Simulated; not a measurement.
# H4PtNa2, PBE: a self-consistent calculation at fixed positions

Program: an electronic-structure code (development build), plane waves with its own PAW datasets. The cell is a slab in vacuum. It was generated, and needn't be a real material.

## Input

Lengths are in Å, energies in eV and positions fractional. Keys for the starting density, mixing and convergence are left out.

```yaml
crystal:
  lattice:
    - [5.138233, 0.0, 0.0]
    - [-2.569651, 4.424675, 0.0]
    - [0.0, 0.0, 19.11645436]
  atoms:
    - { symbol: H, position: [0.944879, 0.48948, 0.54630176] }
    - { symbol: H, position: [0.533884, 0.081304, 0.54964756] }
    - { symbol: H, position: [0.659086, 0.880845, 0.44490782] }
    - { symbol: H, position: [0.08932, 0.302184, 0.44725633] }
    - { symbol: Pt, position: [0.794388, 0.177067, 0.49591747] }
    - { symbol: Na, position: [0.144383, 0.855142, 0.44464313] }
    - { symbol: Na, position: [0.485744, 0.526079, 0.55535688] }
kpoints:
  mp_grid: { grid: [4, 4, 1], shift: [0.0, 0.0, 0.0] }
magnetization:
  spin_polarized: false
scf:
  occupations: { method: cold, width: 0.0645 }
  lower_state_search: "off"
hamiltonian:
  pseudopotentials: { kind: paw }
  xc: pbe
efield:
  axis: 3
  dipole_correction: true
basis:
  ecutwfc: 420
```

## Result

- Free energy: -15561.1035 eV per cell, -2223.0148 eV per atom (its zero depends on the PAW datasets)
- Energy extrapolated to zero smearing: -15561.1035 eV per cell
- Valence electrons: 40
- k-points at the start of the run: 10
- Spin: not polarised

Electrons near each atom are the smooth valence density's integral over a sphere (radii in Å: H 0.66, Pt 1.40, Na 1.40). The spheres may overlap, only waves up to 11 Å⁻¹ are summed, and the values aren't ionic charges.

| Atom | Electrons |
|---|---|
| H 1 | 0.69 |
| H 2 | 0.76 |
| H 3 | 0.71 |
| H 4 | 0.73 |
| Pt 5 | 17.44 |
| Na 6 | 8.20 |
| Na 7 | 8.18 |

Long-wave Fourier components of the smooth valence density, as its integral over the cell times exp(-iG·r), in electrons:

| h k l | d, Å | Re | Im |
|---|---|---|---|
| 0 0 1 | 19.116 | -38.3 | -0.54 |
| 0 0 2 | 9.558 | 33.5 | 1.01 |
| 0 0 3 | 6.372 | -26.6 | -1.36 |
| 0 0 4 | 4.779 | 18.5 | 1.56 |
| 1 -1 0 | 4.444 | -6.51 | 5.45 |
| 1 0 0 | 4.443 | 1.30 | 7.85 |
| 0 1 0 | 4.425 | 3.76 | -6.32 |
| 1 -1 1 | 4.328 | 4.56 | -2.91 |
| 1 -1 -1 | 4.328 | 8.71 | -8.23 |
| 1 0 1 | 4.328 | -2.88 | -12.3 |
| 1 0 -1 | 4.328 | 0.05 | -3.77 |
| 0 1 1 | 4.311 | -2.50 | 2.23 |
| 0 1 -1 | 4.311 | -5.16 | 10.9 |
| 1 -1 2 | 4.029 | -3.13 | 0.94 |

This state isn't known to be the ground state.
